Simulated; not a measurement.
# Ge2CaLi4, PBE: a self-consistent calculation at fixed positions

Program: an electronic-structure code (development build), plane waves with its own PAW datasets. The cell is a known structure type with other elements put in, at an estimated volume. It was generated, and needn't be a real material.

## Input

Lengths are in Å, energies in eV and positions fractional. Keys for the starting density, mixing and convergence are left out.

```yaml
crystal:
  lattice:
    - [4.736652, 0.0, 0.0]
    - [-2.368326, 4.102069, 0.0]
    - [-2.368326, 1.367356, 6.484922]
  atoms:
    - { symbol: Ge, position: [0.40695, 0.59305, 0.22085] }
    - { symbol: Ge, position: [0.26645, 0.73355, 0.79935] }
    - { symbol: Ca, position: [0.1244, 0.8756, 0.3732] }
    - { symbol: Li, position: [0.836, 0.164, 0.508] }
    - { symbol: Li, position: [0.7006, 0.2994, 0.1018] }
    - { symbol: Li, position: [0.9967, 0.0033, 0.9901] }
    - { symbol: Li, position: [0.541, 0.459, 0.623] }
kpoints:
  mp_grid: { grid: [5, 5, 3], shift: [0.0, 0.0, 0.5] }
magnetization:
  spin_polarized: false
scf:
  occupations: { method: gaussian, width: 0.0121 }
  lower_state_search: "off"
hamiltonian:
  pseudopotentials: { kind: paw }
  xc: pbe
basis:
  ecutwfc: 420
```

## Result

- Free energy: -11226.8308 eV per cell, -1603.8330 eV per atom (its zero depends on the PAW datasets)
- Energy extrapolated to zero smearing: -11226.8307 eV per cell
- Valence electrons: 50
- k-points at the start of the run: 24
- Spin: not polarised

Electrons near each atom are the smooth valence density's integral over a sphere (radii in Å: Ge 1.40, Ca 1.40, Li 1.40). The spheres may overlap, only waves up to 11 Å⁻¹ are summed, and the values aren't ionic charges.

| Atom | Electrons |
|---|---|
| Ge 1 | 12.95 |
| Ge 2 | 12.75 |
| Ca 3 | 8.68 |
| Li 4 | 2.62 |
| Li 5 | 2.63 |
| Li 6 | 2.60 |
| Li 7 | 2.71 |

Long-wave Fourier components of the smooth valence density, as its integral over the cell times exp(-iG·r), in electrons:

| h k l | d, Å | Re | Im |
|---|---|---|---|
| 0 0 1 | 6.485 | 0.42 | -5.90 |
| 0 1 0 | 4.014 | -5.12 | 17.7 |
| 1 -1 -1 | 4.014 | -5.12 | 17.7 |
| 1 0 0 | 4.014 | -5.12 | -17.7 |
| 0 1 1 | 3.780 | -5.13 | 5.31 |
| 1 -1 0 | 3.780 | -5.12 | 5.30 |
| 1 0 -1 | 3.780 | -5.13 | -5.31 |
| 0 0 2 | 3.243 | -13.8 | 4.47 |
| 0 1 -1 | 3.136 | -1.20 | -1.94 |
| 1 0 1 | 3.136 | -1.20 | 1.94 |
| 1 -1 -2 | 3.136 | -1.21 | -1.95 |
| 0 1 2 | 2.823 | 0.91 | -6.06 |
| 1 0 -2 | 2.823 | 0.91 | 6.06 |
| 1 -1 1 | 2.823 | 0.91 | -6.05 |

This state isn't known to be the ground state.
